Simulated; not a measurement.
# Ta6Au2, RPBE: a self-consistent calculation at fixed positions

Program: an electronic-structure code (development build), plane waves with its own PAW datasets. The cell matches entry 1510309 of the Crystallography Open Database, at 0.992 times its volume per atom.

## Input

Lengths are in Å, energies in eV and positions fractional. Keys for the starting density, mixing and convergence are left out.

```yaml
crystal:
  lattice:
    - [5.206544, 0.0, 0.0]
    - [0.0, 5.206544, 0.0]
    - [0.0, 0.0, 5.206544]
  atoms:
    - { symbol: Ta, position: [0.25, 0.0, 0.5] }
    - { symbol: Ta, position: [0.5, 0.75, 0.0] }
    - { symbol: Ta, position: [0.75, 0.0, 0.5] }
    - { symbol: Ta, position: [0.5, 0.25, 0.0] }
    - { symbol: Ta, position: [0.0, 0.5, 0.75] }
    - { symbol: Ta, position: [0.0, 0.5, 0.25] }
    - { symbol: Au, position: [0.0, 0.0, 0.0] }
    - { symbol: Au, position: [0.5, 0.5, 0.5] }
kpoints:
  mp_grid: { grid: [4, 4, 4], shift: [0.0, 0.0, 0.0] }
magnetization:
  spin_polarized: false
scf:
  occupations: { method: fermi_dirac }
  lower_state_search: "off"
hamiltonian:
  pseudopotentials: { kind: paw }
  xc: rpbe
basis:
  ecutwfc: 420
```

## Result

- Free energy: -85996.2041 eV per cell, -10749.5255 eV per atom (its zero depends on the PAW datasets)
- Energy extrapolated to zero smearing: -85996.0474 eV per cell
- Valence electrons: 116
- k-points at the start of the run: 10
- Spin: not polarised

Electrons near each atom are the smooth valence density's integral over a sphere (radii in Å: Ta 1.40, Au 1.40). The spheres may overlap, only waves up to 11 Å⁻¹ are summed, and the values aren't ionic charges.

| Atom | Electrons |
|---|---|
| Ta 1 | 11.32 |
| Ta 2 | 11.32 |
| Ta 3 | 11.32 |
| Ta 4 | 11.32 |
| Ta 5 | 11.32 |
| Ta 6 | 11.32 |
| Au 7 | 18.14 |
| Au 8 | 18.14 |

Long-wave Fourier components of the smooth valence density, as its integral over the cell times exp(-iG·r), in electrons:

| h k l | d, Å | Re | Im |
|---|---|---|---|
| 0 1 1 | 3.682 | 11.0 | 0.00 |
| 0 1 -1 | 3.682 | 11.0 | 0.00 |
| 1 0 1 | 3.682 | 11.0 | 0.00 |
| 1 0 -1 | 3.682 | 11.0 | 0.00 |
| 1 1 0 | 3.682 | 11.0 | 0.00 |
| 1 -1 0 | 3.682 | 11.0 | 0.00 |
| 0 0 2 | 2.603 | 31.4 | 0.00 |
| 0 2 0 | 2.603 | 31.4 | 0.00 |
| 2 0 0 | 2.603 | 31.4 | 0.00 |
| 0 1 2 | 2.328 | 18.1 | 0.00 |
| 0 1 -2 | 2.328 | 18.1 | 0.00 |
| 0 2 1 | 2.328 | -18.1 | 0.00 |
| 0 2 -1 | 2.328 | -18.1 | 0.00 |
| 1 0 2 | 2.328 | -18.1 | 0.00 |

This state isn't known to be the ground state.
